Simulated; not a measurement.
# Sc3Cu3, PBEsol: a self-consistent calculation at fixed positions

Program: an electronic-structure code (development build), plane waves with its own PAW datasets. The cell is a slab in vacuum. It was generated, and needn't be a real material.

## Input

Lengths are in Å, energies in eV and positions fractional. Keys for the starting density, mixing and convergence are left out.

```yaml
crystal:
  lattice:
    - [3.275321, 0.0, 0.0]
    - [0.046994, -3.292458, 0.0]
    - [0.0, 0.0, 20.149912]
  atoms:
    - { symbol: Sc, position: [0.567335, 0.522258, 0.041453] }
    - { symbol: Sc, position: [0.47672, 0.518305, 0.195857] }
    - { symbol: Sc, position: [0.577291, 0.455671, 0.367331] }
    - { symbol: Cu, position: [0.996192, 0.006172, 0.133262] }
    - { symbol: Cu, position: [0.089278, 0.024096, 0.290795] }
    - { symbol: Cu, position: [0.049895, 0.922309, 0.452755] }
kpoints:
  mp_grid: { grid: [6, 6, 1], shift: [0.5, 0.0, 0.0] }
magnetization:
  spin_polarized: false
scf:
  occupations: { method: fermi_dirac, width: 0.0101 }
  lower_state_search: "off"
hamiltonian:
  pseudopotentials: { kind: paw }
  xc: pbesol
basis:
  ecutwfc: 420
```

## Result

- Free energy: -26098.9709 eV per cell, -4349.8285 eV per atom (its zero depends on the PAW datasets)
- Energy extrapolated to zero smearing: -26098.9696 eV per cell
- Valence electrons: 90
- k-points at the start of the run: 18
- Spin: not polarised

Electrons near each atom are the smooth valence density's integral over a sphere (radii in Å: Sc 1.40, Cu 1.40). The spheres may overlap, only waves up to 11 Å⁻¹ are summed, and the values aren't ionic charges.

| Atom | Electrons |
|---|---|
| Sc 1 | 9.37 |
| Sc 2 | 9.62 |
| Sc 3 | 9.49 |
| Cu 4 | 18.63 |
| Cu 5 | 18.49 |
| Cu 6 | 18.18 |

Long-wave Fourier components of the smooth valence density, as its integral over the cell times exp(-iG·r), in electrons:

| h k l | d, Å | Re | Im |
|---|---|---|---|
| 0 0 1 | 20.150 | -3.41 | -58.8 |
| 0 0 2 | 10.075 | -2.83 | -0.38 |
| 0 0 3 | 6.717 | -7.01 | -19.1 |
| 0 0 4 | 5.037 | -3.96 | 4.00 |
| 0 0 5 | 4.030 | -11.4 | -6.63 |
| 0 0 6 | 3.358 | 6.00 | 25.1 |
| 0 1 0 | 3.292 | 23.7 | 4.05 |
| 1 0 0 | 3.275 | 23.7 | -7.49 |
| 0 1 1 | 3.249 | -11.5 | -20.9 |
| 0 1 -1 | 3.249 | -9.57 | 12.6 |
| 1 0 1 | 3.233 | -17.6 | -8.67 |
| 1 0 -1 | 3.233 | -4.04 | 22.4 |
| 0 1 2 | 3.130 | -4.01 | 9.03 |
| 0 1 -2 | 3.130 | -2.67 | 7.25 |

This state isn't known to be the ground state.
